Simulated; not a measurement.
# C4B4Tb2, r2SCAN +U: a self-consistent calculation at fixed positions

Program: an electronic-structure code (development build), plane waves with its own PAW datasets. The cell matches entry 1526163 of the Crystallography Open Database, at 0.995 times its volume per atom.

## Input

Lengths are in Å, energies in eV and positions fractional. Keys for the starting density, mixing and convergence are left out.

```yaml
crystal:
  lattice:
    - [5.34625381, 0.0, 0.0]
    - [0.0, 5.34625381, 0.0]
    - [0.0, 0.0, 3.5829385]
  atoms:
    - { symbol: C, position: [0.1626, 0.6626, 0.5] }
    - { symbol: C, position: [0.3374, 0.1626, 0.5] }
    - { symbol: C, position: [0.8374, 0.3374, 0.5] }
    - { symbol: C, position: [0.6626, 0.8374, 0.5] }
    - { symbol: B, position: [0.3622, 0.8622, 0.5] }
    - { symbol: B, position: [0.1378, 0.3622, 0.5] }
    - { symbol: B, position: [0.6378, 0.1378, 0.5] }
    - { symbol: B, position: [0.8622, 0.6378, 0.5] }
    - { symbol: Tb, position: [0.0, 0.0, 0.0] }
    - { symbol: Tb, position: [0.5, 0.5, 0.0] }
kpoints:
  mp_grid: { grid: [4, 4, 5], shift: [0.5, 0.5, 0.5] }
magnetization:
  spin_polarized: true
scf:
  occupations: { method: cold, width: 0.013 }
hamiltonian:
  pseudopotentials: { kind: paw }
  xc: r2scan
  hubbard:
    projectors: all-electron-ortho-atomic
    sites: [{ species: Tb, l: f, u_eff: 3.3 }]
basis:
  ecutwfc: 500
```

## Result

- Free energy: -21551.6357 eV per cell, -2155.1636 eV per atom (its zero depends on the PAW datasets)
- Energy extrapolated to zero smearing: -21551.6357 eV per cell
- Valence electrons: 66
- k-points at the start of the run: 40 (the crystal's symmetry wasn't imposed)
- Spin: collinear
- Total spin moment of the cell: about 12.5 μB

Electrons near each atom are the smooth valence density's integral over a sphere (radii in Å: C 1.06, B 1.15, Tb 1.40). The spheres may overlap, only waves up to 11 Å⁻¹ are summed, and the values aren't ionic charges. The spin moments are the program's own, from other spheres that don't overlap.

| Atom | Electrons | Spin moment, μB |
|---|---|---|
| C 1 | 4.35 | -0.01 |
| C 2 | 4.35 | -0.01 |
| C 3 | 4.35 | -0.01 |
| C 4 | 4.35 | -0.01 |
| B 5 | 3.84 | 0.00 |
| B 6 | 3.84 | 0.00 |
| B 7 | 3.84 | 0.00 |
| B 8 | 3.84 | 0.00 |
| Tb 9 | 16.81 | 6.06 |
| Tb 10 | 16.81 | 6.06 |

Long-wave Fourier components of the smooth valence density, as its integral over the cell times exp(-iG·r), in electrons:

| h k l | d, Å | Re | Im |
|---|---|---|---|
| 1 1 0 | 3.780 | 20.6 | 0.00 |
| 1 -1 0 | 3.780 | 20.6 | 0.00 |
| 0 0 1 | 3.583 | 7.83 | 0.00 |
| 0 2 0 | 2.673 | 16.0 | 0.00 |
| 2 0 0 | 2.673 | 16.0 | 0.00 |
| 1 1 1 | 2.600 | 24.4 | 0.00 |
| 1 1 -1 | 2.600 | 24.4 | 0.00 |
| 1 -1 1 | 2.600 | 24.4 | 0.00 |
| 1 -1 -1 | 2.600 | 24.3 | 0.00 |
| 1 2 0 | 2.391 | -2.86 | 0.00 |
| 1 -2 0 | 2.391 | 2.86 | 0.00 |
| 2 1 0 | 2.391 | 2.86 | 0.00 |
| 2 -1 0 | 2.391 | -2.86 | 0.00 |
| 0 2 1 | 2.143 | 19.9 | 0.00 |

This state isn't known to be the ground state. An open f shell has many self-consistent states, and a run often ends in a higher one.
